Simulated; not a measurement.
# Sb6CsI, PBE with spin-orbit coupling: a self-consistent calculation at fixed positions

Program: an electronic-structure code (development build), plane waves with its own PAW datasets. The cell is a known structure type with other elements put in, at an estimated volume, with no exact symmetry. It was generated, and needn't be a real material.

## Input

Lengths are in Å, energies in eV and positions fractional. Keys for the starting density, mixing and convergence are left out.

```yaml
crystal:
  lattice:
    - [6.37045522, -0.11234036, -0.0723107]
    - [-0.83287932, 6.56474738, 0.06224648]
    - [-0.77826836, -0.7701986, 6.37857244]
  atoms:
    - { symbol: Sb, position: [0.07296, 0.801598, 0.697215] }
    - { symbol: Sb, position: [0.710162, 0.074032, 0.810235] }
    - { symbol: Sb, position: [0.816406, 0.716887, 0.069715] }
    - { symbol: Sb, position: [0.911992, 0.187661, 0.305456] }
    - { symbol: Sb, position: [0.308162, 0.918431, 0.19621] }
    - { symbol: Sb, position: [0.184631, 0.308181, 0.928451] }
    - { symbol: Cs, position: [0.489175, 0.486651, 0.502882] }
    - { symbol: I, position: [0.007149, 0.01077, 0.995446] }
kpoints:
  mp_grid: { grid: [3, 3, 3], shift: [0.0, 0.0, 0.5] }
magnetization:
  noncollinear: true
  spin_orbit: true
scf:
  occupations: { method: fermi_dirac }
hamiltonian:
  pseudopotentials: { kind: paw_fr }
  xc: pbe
basis:
  ecutwfc: 420
```

## Result

- Free energy: -52091.5487 eV per cell, -6511.4436 eV per atom (its zero depends on the PAW datasets)
- Energy extrapolated to zero smearing: -52091.4376 eV per cell
- Valence electrons: 116
- k-points at the start of the run: 14
- Spin: spinor wavefunctions, with every site's spin moment under 0.01 μB

Electrons near each atom are the smooth valence density's integral over a sphere (radii in Å: Sb 1.40, Cs 1.40, I 1.40). The spheres may overlap, only waves up to 11 Å⁻¹ are summed, and the values aren't ionic charges.

| Atom | Electrons |
|---|---|
| Sb 1 | 13.27 |
| Sb 2 | 13.48 |
| Sb 3 | 13.40 |
| Sb 4 | 13.23 |
| Sb 5 | 13.28 |
| Sb 6 | 13.45 |
| Cs 7 | 6.70 |
| I 8 | 16.82 |

Long-wave Fourier components of the smooth valence density, as its integral over the cell times exp(-iG·r), in electrons:

| h k l | d, Å | Re | Im |
|---|---|---|---|
| 0 1 0 | 6.506 | 32.9 | -0.15 |
| 0 0 1 | 6.375 | 32.0 | 0.56 |
| 1 0 0 | 6.239 | 33.2 | 0.34 |
| 1 -1 0 | 4.906 | 16.8 | 2.95 |
| 0 1 -1 | 4.839 | 18.3 | 1.24 |
| 1 0 -1 | 4.822 | 19.2 | -2.20 |
| 0 1 1 | 4.314 | 15.6 | -0.95 |
| 1 1 0 | 4.186 | 16.1 | 2.39 |
| 1 0 1 | 4.168 | 15.6 | 1.95 |
| 1 -1 -1 | 3.941 | 17.9 | 0.41 |
| 1 -1 1 | 3.837 | 17.8 | 3.58 |
| 1 1 -1 | 3.810 | 15.7 | -0.23 |
| 1 1 1 | 3.253 | -40.9 | -0.45 |
| 0 2 0 | 3.253 | -5.46 | 1.19 |

This state isn't known to be the ground state.
